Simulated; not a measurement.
# Pb5Lu2, PBE: a self-consistent calculation at fixed positions

Program: an electronic-structure code (development build), plane waves with its own PAW datasets. The cell is a crystal's, with a point defect. It was generated, and needn't be a real material.

## Input

Lengths are in Å, energies in eV and positions fractional. Keys for the starting density, mixing and convergence are left out.

```yaml
crystal:
  lattice:
    - [4.847077, -0.052396, -5.005661]
    - [-0.022678, 5.045179, 0.029718]
    - [4.851234, 0.007039, 5.009818]
  atoms:
    - { symbol: Pb, position: [0.246836, 0.517151, 0.767246] }
    - { symbol: Pb, position: [0.744654, 0.512833, 0.254144] }
    - { symbol: Pb, position: [0.47889, 0.973002, 0.000689] }
    - { symbol: Pb, position: [0.269841, 0.463174, 0.244837] }
    - { symbol: Pb, position: [0.763322, 0.50564, 0.733176] }
    - { symbol: Lu, position: [0.00215, 0.991219, 0.98506] }
    - { symbol: Lu, position: [0.489449, 0.968322, 0.507682] }
kpoints:
  mp_grid: { grid: [3, 4, 3], shift: [0.5, 0.5, 0.5] }
magnetization:
  spin_polarized: false
scf:
  occupations: { method: fermi_dirac }
  lower_state_search: "off"
hamiltonian:
  pseudopotentials: { kind: paw }
  xc: pbe
basis:
  ecutwfc: 420
```

## Result

- Free energy: -88997.1210 eV per cell, -12713.8744 eV per atom (its zero depends on the PAW datasets)
- Energy extrapolated to zero smearing: -88997.0660 eV per cell
- Valence electrons: 120
- k-points at the start of the run: 18
- Spin: not polarised

Electrons near each atom are the smooth valence density's integral over a sphere (radii in Å: Pb 1.40, Lu 1.40). The spheres may overlap, only waves up to 11 Å⁻¹ are summed, and the values aren't ionic charges.

| Atom | Electrons |
|---|---|
| Pb 1 | 12.02 |
| Pb 2 | 11.97 |
| Pb 3 | 12.01 |
| Pb 4 | 12.01 |
| Pb 5 | 11.99 |
| Lu 6 | 22.64 |
| Lu 7 | 22.64 |

Long-wave Fourier components of the smooth valence density, as its integral over the cell times exp(-iG·r), in electrons:

| h k l | d, Å | Re | Im |
|---|---|---|---|
| 0 0 1 | 6.970 | 12.2 | 3.08 |
| 1 0 0 | 6.964 | -12.7 | -3.38 |
| 0 1 0 | 5.045 | 9.46 | 7.16 |
| 1 0 -1 | 5.008 | 31.1 | -7.14 |
| 1 0 1 | 4.849 | 31.2 | 0.57 |
| 1 -1 0 | 4.114 | -6.79 | 1.05 |
| 0 1 1 | 4.090 | 6.66 | 1.38 |
| 0 1 -1 | 4.083 | 12.9 | -3.85 |
| 1 1 0 | 4.057 | -10.3 | -7.21 |
| 1 -1 -1 | 3.575 | 28.6 | 3.58 |
| 1 1 -1 | 3.533 | 28.0 | 3.41 |
| 1 -1 1 | 3.512 | 27.5 | -5.74 |
| 0 0 2 | 3.485 | 11.0 | 1.56 |
| 2 0 0 | 3.482 | 11.0 | 6.79 |

This state isn't known to be the ground state.
